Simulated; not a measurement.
# F6CdTi, r2SCAN with spin-orbit coupling: a self-consistent calculation at fixed positions

Program: an electronic-structure code (development build), plane waves with its own PAW datasets. The cell matches entry 1527894 of the Crystallography Open Database, at 0.994 times its volume per atom.

## Input

Lengths are in Å, energies in eV and positions fractional. Keys for the starting density, mixing and convergence are left out.

```yaml
crystal:
  lattice:
    - [5.348766, 0.0, 0.0]
    - [-2.674383, 4.632171, 0.0]
    - [-2.674383, 1.544057, 4.720087]
  atoms:
    - { symbol: F, position: [0.385, 0.96, 0.21] }
    - { symbol: F, position: [0.04, 0.215, 0.21] }
    - { symbol: F, position: [0.785, 0.615, 0.21] }
    - { symbol: F, position: [0.615, 0.04, 0.79] }
    - { symbol: F, position: [0.96, 0.785, 0.79] }
    - { symbol: F, position: [0.215, 0.385, 0.79] }
    - { symbol: Cd, position: [0.0, 0.0, 0.0] }
    - { symbol: Ti, position: [0.5, 0.5, 0.5], spin: 1, spin_axis: [-0.47414, 0.27374, 0.83682] }
kpoints:
  mp_grid: { grid: [4, 4, 4], shift: [0.0, 0.0, 0.5] }
magnetization:
  noncollinear: true
  spin_orbit: true
scf:
  occupations: { method: fermi_dirac }
hamiltonian:
  pseudopotentials: { kind: paw_fr }
  xc: r2scan
basis:
  ecutwfc: 500
```

## Result

- Free energy: -15618.7014 eV per cell, -1952.3377 eV per atom (its zero depends on the PAW datasets)
- Energy extrapolated to zero smearing: -15618.6513 eV per cell
- Valence electrons: 74
- k-points at the start of the run: 32
- Spin: spinor wavefunctions
- Total spin moment of the cell: about (0.0, 0.0, 0.0) μB

Electrons near each atom are the smooth valence density's integral over a sphere (radii in Å: F 0.96, Cd 1.40, Ti 1.40). The spheres may overlap, only waves up to 11 Å⁻¹ are summed, and the values aren't ionic charges. The spin moments are the program's own, under a smooth weight round each atom that overlaps its neighbours', so an atom can show some of a neighbour's spin and they needn't add up to the total.

| Atom | Electrons | Spin moment (x, y, z), μB |
|---|---|---|
| F 1 | 6.73 | 0.07, -0.04, -0.13 |
| F 2 | 6.73 | 0.07, -0.04, -0.12 |
| F 3 | 6.73 | 0.07, -0.04, -0.13 |
| F 4 | 6.73 | 0.07, -0.04, -0.13 |
| F 5 | 6.73 | 0.07, -0.04, -0.12 |
| F 6 | 6.73 | 0.07, -0.04, -0.13 |
| Cd 7 | 20.28 | 0.21, -0.12, -0.36 |
| Ti 8 | 9.96 | -0.49, 0.28, 0.86 |

Long-wave Fourier components of the smooth valence density, as its integral over the cell times exp(-iG·r), in electrons:

| h k l | d, Å | Re | Im |
|---|---|---|---|
| 0 0 1 | 4.720 | 17.0 | 0.00 |
| 0 1 0 | 4.403 | 12.8 | 0.00 |
| 1 0 0 | 4.403 | 12.8 | 0.00 |
| 1 -1 -1 | 4.403 | 12.8 | 0.00 |
| 0 1 1 | 3.876 | 23.9 | 0.00 |
| 1 0 -1 | 3.876 | 23.9 | 0.00 |
| 1 -1 0 | 3.876 | 24.0 | 0.00 |
| 0 1 -1 | 2.813 | 21.3 | 0.00 |
| 1 0 1 | 2.813 | 21.4 | 0.00 |
| 1 -1 -2 | 2.813 | 21.3 | 0.00 |
| 1 1 0 | 2.674 | 4.43 | 0.00 |
| 1 -2 -1 | 2.674 | 4.42 | 0.00 |
| 2 -1 -1 | 2.674 | 4.43 | 0.00 |
| 0 1 2 | 2.416 | 1.34 | 0.00 |

This state isn't known to be the ground state.
